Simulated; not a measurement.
# B4Ru2Co, r2SCAN: a self-consistent calculation at fixed positions

Program: an electronic-structure code (development build), plane waves with its own PAW datasets. The cell is a crystal's, with a point defect. It was generated, and needn't be a real material.

## Input

Lengths are in Å, energies in eV and positions fractional. Keys for the starting density, mixing and convergence are left out.

```yaml
crystal:
  lattice:
    - [4.951708, -0.011534, 0.080885]
    - [-0.007114, 3.1495, 0.007689]
    - [0.070437, 0.010856, 4.405199]
  atoms:
    - { symbol: B, position: [0.057223, 0.286855, 0.600758] }
    - { symbol: B, position: [0.456616, 0.209165, 0.674233] }
    - { symbol: B, position: [0.534995, 0.751554, 0.33215] }
    - { symbol: B, position: [0.939243, 0.798059, 0.388715] }
    - { symbol: Ru, position: [0.262449, 0.270024, 0.155428] }
    - { symbol: Ru, position: [0.727539, 0.771732, 0.88939] }
    - { symbol: Co, position: [0.205148, 0.746379, 0.64712] }
kpoints:
  mp_grid: { grid: [4, 6, 4], shift: [0.0, 0.5, 0.5] }
magnetization:
  spin_polarized: false
scf:
  occupations: { method: fermi_dirac, width: 0.0382 }
  lower_state_search: "off"
hamiltonian:
  pseudopotentials: { kind: paw }
  xc: r2scan
basis:
  ecutwfc: 500
```

## Result

- Free energy: -17536.8055 eV per cell, -2505.2579 eV per atom (its zero depends on the PAW datasets)
- Energy extrapolated to zero smearing: -17536.7988 eV per cell
- Valence electrons: 61
- k-points at the start of the run: 48
- Spin: not polarised

Electrons near each atom are the smooth valence density's integral over a sphere (radii in Å: B 1.15, Ru 1.40, Co 1.39). The spheres may overlap, only waves up to 11 Å⁻¹ are summed, and the values aren't ionic charges.

| Atom | Electrons |
|---|---|
| B 1 | 3.85 |
| B 2 | 3.04 |
| B 3 | 2.93 |
| B 4 | 3.17 |
| Ru 5 | 15.38 |
| Ru 6 | 15.25 |
| Co 7 | 18.70 |

Long-wave Fourier components of the smooth valence density, as its integral over the cell times exp(-iG·r), in electrons:

| h k l | d, Å | Re | Im |
|---|---|---|---|
| 1 0 0 | 4.950 | 1.18 | -14.6 |
| 0 0 1 | 4.403 | 2.60 | 9.26 |
| 1 0 1 | 3.344 | -8.60 | 12.6 |
| 1 0 -1 | 3.238 | -1.03 | 7.15 |
| 0 1 0 | 3.149 | 0.28 | 13.0 |
| 1 -1 0 | 2.663 | 6.32 | -0.06 |
| 1 1 0 | 2.651 | -7.05 | 5.33 |
| 0 1 1 | 2.568 | -18.0 | -4.06 |
| 0 1 -1 | 2.556 | 18.6 | -6.55 |
| 2 0 0 | 2.475 | -21.9 | -7.03 |
| 1 1 1 | 2.293 | -16.5 | 7.69 |
| 1 -1 1 | 2.292 | 16.6 | -6.99 |
| 1 -1 -1 | 2.265 | 13.0 | 13.2 |
| 1 1 -1 | 2.250 | -12.8 | -9.95 |

This state isn't known to be the ground state.
